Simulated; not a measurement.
# Si, PBE: a self-consistent calculation at fixed positions

Program: an electronic-structure code (development build), plane waves with its own PAW datasets. The system is an isolated atom, molecule or cluster in a periodic box.

## Input

Lengths are in Å, energies in eV and positions fractional. Keys for the starting density, mixing and convergence are left out.

```yaml
crystal:
  lattice:
    - [6.443921, 0.0, 0.0]
    - [0.0, 8.810184, 0.0]
    - [0.0, 0.0, 9.10123]
  atoms:
    - { symbol: Si, position: [0.686246, 0.88806, 0.417549] }
kpoints:
  mp_grid: { grid: [1, 1, 1], shift: [0.0, 0.0, 0.0] }
magnetization:
  spin_polarized: false
scf:
  occupations: { method: fermi_dirac }
  lower_state_search: "off"
hamiltonian:
  pseudopotentials: { kind: paw }
  xc: pbe
basis:
  ecutwfc: 420
```

## Result

- Free energy: -630.7392 eV per cell, -630.7392 eV per atom (its zero depends on the PAW datasets)
- Energy extrapolated to zero smearing: -630.5502 eV per cell
- Valence electrons: 4
- k-points at the start of the run: 1
- Spin: not polarised

Electrons near each atom are the smooth valence density's integral over a sphere (radii in Å: Si 1.40). The spheres may overlap, only waves up to 11 Å⁻¹ are summed, and the values aren't ionic charges.

| Atom | Electrons |
|---|---|
| Si 1 | 2.55 |

Long-wave Fourier components of the smooth valence density, as its integral over the cell times exp(-iG·r), in electrons:

| h k l | d, Å | Re | Im |
|---|---|---|---|
| 0 0 1 | 9.101 | -2.94 | -1.68 |
| 0 1 0 | 8.810 | 2.55 | 2.17 |
| 1 0 0 | 6.444 | -1.15 | 2.72 |
| 0 1 1 | 6.330 | -0.97 | -2.68 |
| 0 1 -1 | 6.330 | -2.80 | -0.53 |
| 1 0 1 | 5.259 | 2.01 | -1.53 |
| 1 0 -1 | 5.259 | -0.30 | -2.51 |
| 1 1 0 | 5.201 | -2.23 | 1.13 |
| 1 -1 0 | 5.201 | 0.75 | 2.39 |
| 0 0 2 | 4.551 | 1.07 | 1.80 |
| 1 1 1 | 4.516 | 2.14 | 0.11 |
| 1 1 -1 | 4.516 | 1.18 | -1.78 |
| 1 -1 1 | 4.516 | 0.46 | -2.09 |
| 1 -1 -1 | 4.516 | -1.56 | -1.46 |

This state isn't known to be the ground state.
